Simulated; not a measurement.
# CaTiO3, PBE0: a self-consistent calculation at fixed positions

Program: an electronic-structure code (development build), plane waves with its own PAW datasets. The cell matches entry 1011211 of the Crystallography Open Database, at 0.978 times its volume per atom.

## Input

Lengths are in Å, energies in eV and positions fractional. Keys for the starting density, mixing and convergence are left out.

```yaml
crystal:
  lattice:
    - [3.76733984, 0.0, 0.0]
    - [0.0, 3.76733984, 0.0]
    - [0.0, 0.0, 3.76733984]
  atoms:
    - { symbol: Ca, position: [0.0, 0.0, 0.0] }
    - { symbol: Ti, position: [0.5, 0.5, 0.5] }
    - { symbol: O, position: [0.5, 0.5, 0.0] }
    - { symbol: O, position: [0.0, 0.5, 0.5] }
    - { symbol: O, position: [0.5, 0.0, 0.5] }
kpoints:
  mp_grid: { grid: [2, 2, 2], shift: [0, 0, 0] }
magnetization:
  spin_polarized: false
scf:
  occupations: { method: fermi_dirac }
hamiltonian:
  pseudopotentials: { kind: paw }
  xc: pbe0
basis:
  ecutwfc: 420
```

## Result

The hybrid ran on the mesh above. Its free energy and density were then corrected to a 5×5×5 mesh, by adding the change that a PBE run showed between the two meshes.

- Free energy: -6027.4787 eV per cell, -1205.4957 eV per atom (its zero depends on the PAW datasets)
- Valence electrons: 40
- k-points at the start of the run: 4
- Spin: not polarised

Electrons near each atom are the smooth valence density's integral over a sphere (radii in Å: Ca 1.40, Ti 1.40, O 0.95). The spheres may overlap, only waves up to 11 Å⁻¹ are summed, and the values aren't ionic charges.

| Atom | Electrons |
|---|---|
| Ca 1 | 8.38 |
| Ti 2 | 12.74 |
| O 3 | 5.85 |
| O 4 | 5.85 |
| O 5 | 5.85 |

Long-wave Fourier components of the smooth valence density, as its integral over the cell times exp(-iG·r), in electrons:

| h k l | d, Å | Re | Im |
|---|---|---|---|
| 0 0 1 | 3.767 | -6.82 | 0.00 |
| 0 1 0 | 3.767 | -6.82 | 0.00 |
| 1 0 0 | 3.767 | -6.82 | 0.00 |
| 0 1 1 | 2.664 | 7.27 | 0.00 |
| 0 1 -1 | 2.664 | 7.27 | 0.00 |
| 1 0 1 | 2.664 | 7.27 | 0.00 |
| 1 0 -1 | 2.664 | 7.27 | 0.00 |
| 1 1 0 | 2.664 | 7.27 | 0.00 |
| 1 -1 0 | 2.664 | 7.27 | 0.00 |
| 1 1 1 | 2.175 | 9.05 | 0.00 |
| 1 1 -1 | 2.175 | 9.05 | 0.00 |
| 1 -1 1 | 2.175 | 9.05 | 0.00 |
| 1 -1 -1 | 2.175 | 9.05 | 0.00 |
| 0 0 2 | 1.884 | 16.0 | 0.00 |

This state isn't known to be the ground state.
